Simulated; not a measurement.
# Sr4Te4, a composed functional: a self-consistent calculation at fixed positions

Program: an electronic-structure code (development build), plane waves with its own PAW datasets. The cell is disordered. It was generated, and needn't be a real material.

## Input

Lengths are in Å, energies in eV and positions fractional. Keys for the starting density, mixing and convergence are left out.

```yaml
crystal:
  lattice:
    - [6.858589, -0.855681, -0.57832]
    - [-0.701496, 7.302153, 0.559662]
    - [-0.141368, 0.085327, 6.187942]
  atoms:
    - { symbol: Sr, position: [0.290934, 0.251925, 0.49178] }
    - { symbol: Sr, position: [0.823083, 0.555016, 0.350972] }
    - { symbol: Sr, position: [0.412687, 0.778298, 0.468039] }
    - { symbol: Sr, position: [0.954418, 0.327617, 0.89231] }
    - { symbol: Te, position: [0.674248, 0.905561, 0.033138] }
    - { symbol: Te, position: [0.89942, 0.927748, 0.643852] }
    - { symbol: Te, position: [0.228697, 0.806787, 0.941499] }
    - { symbol: Te, position: [0.448817, 0.362057, 0.99877] }
kpoints:
  mp_grid: { grid: [3, 3, 3], shift: [0.5, 0.5, 0.5] }
magnetization:
  spin_polarized: false
scf:
  occupations: { method: cold, width: 0.0624 }
  lower_state_search: "off"
hamiltonian:
  pseudopotentials: { kind: paw }
  xc:
    exchange: { pbe: { weight: 1.0, kappa: 1.046, mu: 0.1895 } }
    correlation: pbe
basis:
  ecutwfc: 420
```

## Result

- Free energy: -41943.8130 eV per cell, -5242.9766 eV per atom (its zero depends on the PAW datasets)
- Energy extrapolated to zero smearing: -41943.8120 eV per cell
- Valence electrons: 104
- k-points at the start of the run: 14
- Spin: not polarised

Electrons near each atom are the smooth valence density's integral over a sphere (radii in Å: Sr 1.40, Te 1.40). The spheres may overlap, only waves up to 11 Å⁻¹ are summed, and the values aren't ionic charges.

| Atom | Electrons |
|---|---|
| Sr 1 | 8.02 |
| Sr 2 | 8.02 |
| Sr 3 | 8.02 |
| Sr 4 | 8.01 |
| Te 5 | 14.12 |
| Te 6 | 14.12 |
| Te 7 | 14.06 |
| Te 8 | 14.13 |

Long-wave Fourier components of the smooth valence density, as its integral over the cell times exp(-iG·r), in electrons:

| h k l | d, Å | Re | Im |
|---|---|---|---|
| 0 1 0 | 7.154 | 10.2 | 12.2 |
| 1 0 0 | 6.734 | -4.22 | -0.11 |
| 0 0 1 | 6.139 | 17.9 | 9.67 |
| 1 -1 0 | 5.534 | 10.8 | 4.27 |
| 0 1 1 | 4.829 | -1.02 | 10.2 |
| 1 0 -1 | 4.754 | -15.8 | -14.0 |
| 0 1 -1 | 4.505 | -0.17 | -11.8 |
| 1 1 0 | 4.449 | 1.52 | 10.3 |
| 1 -1 -1 | 4.400 | -6.47 | -0.67 |
| 1 0 1 | 4.347 | -8.08 | 10.7 |
| 1 -1 1 | 3.872 | -13.8 | 5.97 |
| 1 1 -1 | 3.630 | 12.7 | -3.47 |
| 0 2 0 | 3.577 | -8.73 | 39.3 |
| 1 1 1 | 3.576 | 0.16 | 20.8 |

This state isn't known to be the ground state.
